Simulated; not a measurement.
# Ba2CuWO6, r2SCAN: a self-consistent calculation at fixed positions

Program: an electronic-structure code (development build), plane waves with its own PAW datasets. The cell is disordered. It was generated, and needn't be a real material.

## Input

Lengths are in Å, energies in eV and positions fractional. Keys for the starting density, mixing and convergence are left out.

```yaml
crystal:
  lattice:
    - [4.594888, 0.244762, -0.803393]
    - [-1.167766, 5.026166, -0.422213]
    - [0.276134, 0.425052, 5.834922]
  atoms:
    - { symbol: Ba, position: [0.45678, 0.911012, 0.376338] }
    - { symbol: Ba, position: [0.034139, 0.348594, 0.189007] }
    - { symbol: Cu, position: [0.05921, 0.498518, 0.677209] }
    - { symbol: W, position: [0.557239, 0.995124, 0.883058] }
    - { symbol: O, position: [0.734185, 0.633681, 0.954864] }
    - { symbol: O, position: [0.89838, 0.802051, 0.210204] }
    - { symbol: O, position: [0.930493, 0.931059, 0.632388] }
    - { symbol: O, position: [0.646996, 0.447598, 0.429984] }
    - { symbol: O, position: [0.586286, 0.363513, 0.691436] }
    - { symbol: O, position: [0.133428, 0.129803, 0.82481] }
kpoints:
  mp_grid: { grid: [4, 4, 3], shift: [0.5, 0.0, 0.5] }
magnetization:
  spin_polarized: false
scf:
  occupations: { method: fermi_dirac }
  lower_state_search: "off"
hamiltonian:
  pseudopotentials: { kind: paw }
  xc: r2scan
basis:
  ecutwfc: 500
```

## Result

- Free energy: -32355.9923 eV per cell, -3235.5992 eV per atom (its zero depends on the PAW datasets)
- Energy extrapolated to zero smearing: -32355.9031 eV per cell
- Valence electrons: 89
- k-points at the start of the run: 24
- Spin: not polarised

Electrons near each atom are the smooth valence density's integral over a sphere (radii in Å: Ba 1.40, Cu 1.40, W 1.40, O 0.95). The spheres may overlap, only waves up to 11 Å⁻¹ are summed, and the values aren't ionic charges.

| Atom | Electrons |
|---|---|
| Ba 1 | 7.57 |
| Ba 2 | 7.55 |
| Cu 3 | 18.25 |
| W 4 | 12.20 |
| O 5 | 5.49 |
| O 6 | 5.57 |
| O 7 | 5.53 |
| O 8 | 5.56 |
| O 9 | 5.53 |
| O 10 | 5.60 |

Long-wave Fourier components of the smooth valence density, as its integral over the cell times exp(-iG·r), in electrons:

| h k l | d, Å | Re | Im |
|---|---|---|---|
| 0 0 1 | 5.809 | -3.21 | 19.6 |
| 0 1 0 | 5.109 | -6.41 | 0.05 |
| 1 0 0 | 4.576 | 10.3 | 8.31 |
| 0 1 -1 | 3.917 | 4.95 | 6.83 |
| 1 0 -1 | 3.838 | -8.26 | -2.61 |
| 0 1 1 | 3.760 | 16.7 | -4.49 |
| 1 -1 0 | 3.719 | -9.37 | -0.30 |
| 1 0 1 | 3.393 | -0.54 | 9.22 |
| 1 -1 -1 | 3.240 | 7.09 | 11.0 |
| 1 1 0 | 3.165 | -20.3 | 1.38 |
| 1 -1 1 | 3.034 | 1.87 | -6.26 |
| 1 1 -1 | 2.921 | -2.26 | 4.23 |
| 0 0 2 | 2.904 | -13.9 | -3.59 |
| 1 1 1 | 2.656 | -12.1 | -12.5 |

This state isn't known to be the ground state.
